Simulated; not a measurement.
# SmC, PBE: a self-consistent calculation at fixed positions

Program: an electronic-structure code (development build), plane waves with its own PAW datasets. The cell is a known structure type with other elements put in, then strained and with its atoms displaced. It was generated, and needn't be a real material.

## Input

Lengths are in Å, energies in eV and positions fractional. Keys for the starting density, mixing and convergence are left out.

```yaml
crystal:
  lattice:
    - [3.52567, -0.027259, -0.049945]
    - [-0.027259, 3.241004, -0.042597]
    - [-0.049945, -0.042597, 3.338633]
  atoms:
    - { symbol: Sm, position: [0.485047, 0.509705, 0.512123] }
    - { symbol: C, position: [0.999211, 0.999705, 0.993297] }
kpoints:
  mp_grid: { grid: [5, 6, 5], shift: [0.0, 0.5, 0.0] }
magnetization:
  spin_polarized: false
scf:
  occupations: { method: fermi_dirac }
  lower_state_search: "off"
hamiltonian:
  pseudopotentials: { kind: paw }
  xc: pbe
basis:
  ecutwfc: 420
```

## Result

- Free energy: -8489.6666 eV per cell, -4244.8333 eV per atom (its zero depends on the PAW datasets)
- Energy extrapolated to zero smearing: -8489.3398 eV per cell
- Valence electrons: 20
- k-points at the start of the run: 75
- Spin: not polarised

Electrons near each atom are the smooth valence density's integral over a sphere (radii in Å: Sm 1.40, C 1.06). The spheres may overlap, only waves up to 11 Å⁻¹ are summed, and the values aren't ionic charges.

| Atom | Electrons |
|---|---|
| Sm 1 | 13.66 |
| C 2 | 3.30 |

Long-wave Fourier components of the smooth valence density, as its integral over the cell times exp(-iG·r), in electrons:

| h k l | d, Å | Re | Im |
|---|---|---|---|
| 1 0 0 | 3.524 | -7.13 | -0.93 |
| 0 0 1 | 3.337 | -6.84 | 0.85 |
| 0 1 0 | 3.240 | -6.67 | 0.58 |
| 1 0 -1 | 2.459 | 8.56 | 1.11 |
| 1 -1 0 | 2.405 | 8.32 | 1.04 |
| 1 0 1 | 2.388 | 8.28 | 0.20 |
| 1 1 0 | 2.365 | 8.18 | 0.23 |
| 0 1 -1 | 2.356 | 8.17 | 0.03 |
| 0 1 1 | 2.295 | 7.77 | -0.80 |
| 1 1 -1 | 1.966 | -4.00 | -0.58 |
| 1 -1 -1 | 1.952 | -3.86 | -1.17 |
| 1 -1 1 | 1.951 | -3.97 | -0.34 |
| 1 1 1 | 1.895 | -3.83 | 0.25 |
| 2 0 0 | 1.762 | 4.53 | 0.74 |

This state isn't known to be the ground state.
